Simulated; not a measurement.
# Ba2Cl2Ga2F8, r2SCAN: a self-consistent calculation at fixed positions

Program: an electronic-structure code (development build), plane waves with its own PAW datasets. The cell is disordered. It was generated, and needn't be a real material.

## Input

Lengths are in Å, energies in eV and positions fractional. Keys for the starting density, mixing and convergence are left out.

```yaml
crystal:
  lattice:
    - [6.054637, -0.678927, -1.062529]
    - [-0.157612, 6.496729, 0.311998]
    - [-0.085928, 0.988412, 7.447998]
  atoms:
    - { symbol: Ba, position: [0.69299, 0.965027, 0.659665] }
    - { symbol: Ba, position: [0.991722, 0.143052, 0.183485] }
    - { symbol: Cl, position: [0.170726, 0.557779, 0.62062] }
    - { symbol: Cl, position: [0.531806, 0.315786, 0.291347] }
    - { symbol: Ga, position: [0.910577, 0.650952, 0.057374] }
    - { symbol: Ga, position: [0.572115, 0.730985, 0.248132] }
    - { symbol: F, position: [0.465065, 0.073136, 0.103504] }
    - { symbol: F, position: [0.266203, 0.842442, 0.007261] }
    - { symbol: F, position: [0.875535, 0.464693, 0.402995] }
    - { symbol: F, position: [0.653291, 0.466521, 0.56868] }
    - { symbol: F, position: [0.44307, 0.651561, 0.936136] }
    - { symbol: F, position: [0.396278, 0.345202, 0.93864] }
    - { symbol: F, position: [0.347299, 0.289047, 0.574798] }
    - { symbol: F, position: [0.282308, 0.801514, 0.389933] }
kpoints:
  mp_grid: { grid: [3, 3, 3], shift: [0.0, 0.0, 0.0] }
magnetization:
  spin_polarized: false
scf:
  occupations: { method: gaussian, width: 0.0198 }
  lower_state_search: "off"
hamiltonian:
  pseudopotentials: { kind: paw }
  xc: r2scan
basis:
  ecutwfc: 500
```

## Result

- Free energy: -28145.8311 eV per cell, -2010.4165 eV per atom (its zero depends on the PAW datasets)
- Energy extrapolated to zero smearing: -28145.8296 eV per cell
- Valence electrons: 116
- k-points at the start of the run: 14
- Spin: not polarised

Electrons near each atom are the smooth valence density's integral over a sphere (radii in Å: Ba 1.40, Cl 1.28, Ga 1.40, F 0.96). The spheres may overlap, only waves up to 11 Å⁻¹ are summed, and the values aren't ionic charges.

| Atom | Electrons |
|---|---|
| Ba 1 | 7.21 |
| Ba 2 | 7.23 |
| Cl 3 | 5.90 |
| Cl 4 | 6.07 |
| Ga 5 | 11.52 |
| Ga 6 | 11.51 |
| F 7 | 6.60 |
| F 8 | 6.61 |
| F 9 | 6.60 |
| F 10 | 6.59 |
| F 11 | 6.58 |
| F 12 | 6.51 |
| F 13 | 6.58 |
| F 14 | 6.64 |

Long-wave Fourier components of the smooth valence density, as its integral over the cell times exp(-iG·r), in electrons:

| h k l | d, Å | Re | Im |
|---|---|---|---|
| 0 0 1 | 7.278 | 5.72 | -19.8 |
| 0 1 0 | 6.362 | -15.3 | 13.1 |
| 1 0 0 | 6.028 | -22.2 | -2.39 |
| 0 1 1 | 5.209 | 16.0 | 8.01 |
| 1 0 -1 | 5.102 | -7.05 | -6.91 |
| 1 -1 0 | 4.639 | -1.32 | -8.38 |
| 0 1 -1 | 4.458 | 0.83 | 16.0 |
| 1 -1 -1 | 4.444 | 8.46 | -7.77 |
| 1 0 1 | 4.288 | 5.88 | -5.64 |
| 1 1 0 | 4.153 | -4.42 | -4.41 |
| 0 0 2 | 3.639 | 15.4 | -12.2 |
| 1 1 -1 | 3.636 | 15.3 | -0.60 |
| 1 1 1 | 3.578 | -22.6 | 4.63 |
| 1 -1 1 | 3.534 | -1.85 | 1.81 |

This state isn't known to be the ground state.
